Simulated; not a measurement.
# Fe2Sr2O5Cl2Yb, PBEsol: a self-consistent calculation at fixed positions

Program: an electronic-structure code (development build), plane waves with its own PAW datasets. The cell is a crystal's, with a point defect. It was generated, and needn't be a real material.

## Input

Lengths are in Å, energies in eV and positions fractional. Keys for the starting density, mixing and convergence are left out.

```yaml
crystal:
  lattice:
    - [0.093051, 3.891474, -0.037894]
    - [4.060684, 0.093051, 0.020395]
    - [2.015527, 2.106231, -12.064575]
  atoms:
    - { symbol: Fe, position: [0.434644, 0.399906, 0.155341] }
    - { symbol: Fe, position: [0.58006, 0.565161, 0.836073] }
    - { symbol: Sr, position: [0.986287, 0.983884, 0.000515] }
    - { symbol: O, position: [0.5011, 0.465893, 0.006522] }
    - { symbol: Cl, position: [0.302365, 0.282658, 0.418026] }
    - { symbol: Cl, position: [0.704593, 0.708252, 0.570008] }
    - { symbol: O, position: [0.058591, 0.589584, 0.819077] }
    - { symbol: O, position: [0.566149, 0.065442, 0.828878] }
    - { symbol: O, position: [0.902517, 0.440596, 0.169645] }
    - { symbol: O, position: [0.405929, 0.921723, 0.177238] }
    - { symbol: Sr, position: [0.15646, 0.158376, 0.685527] }
    - { symbol: Yb, position: [0.837069, 0.848846, 0.313582] }
kpoints:
  mp_grid: { grid: [5, 5, 2], shift: [0.0, 0.0, 0.5] }
magnetization:
  spin_polarized: false
scf:
  occupations: { method: cold, width: 0.0488 }
  lower_state_search: "off"
hamiltonian:
  pseudopotentials: { kind: paw }
  xc: pbesol
basis:
  ecutwfc: 420
```

## Result

- Free energy: -34494.6103 eV per cell, -2874.5509 eV per atom (its zero depends on the PAW datasets)
- Energy extrapolated to zero smearing: -34494.6213 eV per cell
- Valence electrons: 120
- k-points at the start of the run: 25
- Spin: not polarised

Electrons near each atom are the smooth valence density's integral over a sphere (radii in Å: Fe 1.40, Sr 1.40, O 0.95, Cl 1.28, Yb 1.40). The spheres may overlap, only waves up to 11 Å⁻¹ are summed, and the values aren't ionic charges.

| Atom | Electrons |
|---|---|
| Fe 1 | 16.47 |
| Fe 2 | 16.06 |
| Sr 3 | 7.98 |
| O 4 | 5.62 |
| Cl 5 | 6.19 |
| Cl 6 | 6.21 |
| O 7 | 5.62 |
| O 8 | 5.59 |
| O 9 | 5.61 |
| O 10 | 5.59 |
| Sr 11 | 8.05 |
| Yb 12 | 21.90 |

Long-wave Fourier components of the smooth valence density, as its integral over the cell times exp(-iG·r), in electrons:

| h k l | d, Å | Re | Im |
|---|---|---|---|
| 0 0 1 | 12.054 | 18.2 | -12.9 |
| 0 0 2 | 6.027 | -25.3 | 8.68 |
| 0 0 3 | 4.018 | -12.7 | 1.34 |
| 0 1 0 | 4.008 | -8.91 | 8.48 |
| 0 1 1 | 3.994 | -10.6 | -13.9 |
| 1 0 1 | 3.850 | -8.51 | -8.25 |
| 1 0 0 | 3.826 | -11.8 | 12.9 |
| 0 1 -1 | 3.638 | -17.7 | 2.20 |
| 0 1 2 | 3.606 | -19.0 | -1.55 |
| 1 0 2 | 3.527 | -17.9 | -2.11 |
| 1 0 -1 | 3.473 | -19.1 | 1.81 |
| 0 1 -2 | 3.121 | 16.4 | -13.3 |
| 0 1 3 | 3.088 | 16.5 | 14.3 |
| 1 0 3 | 3.056 | 16.8 | 11.1 |

This state isn't known to be the ground state.
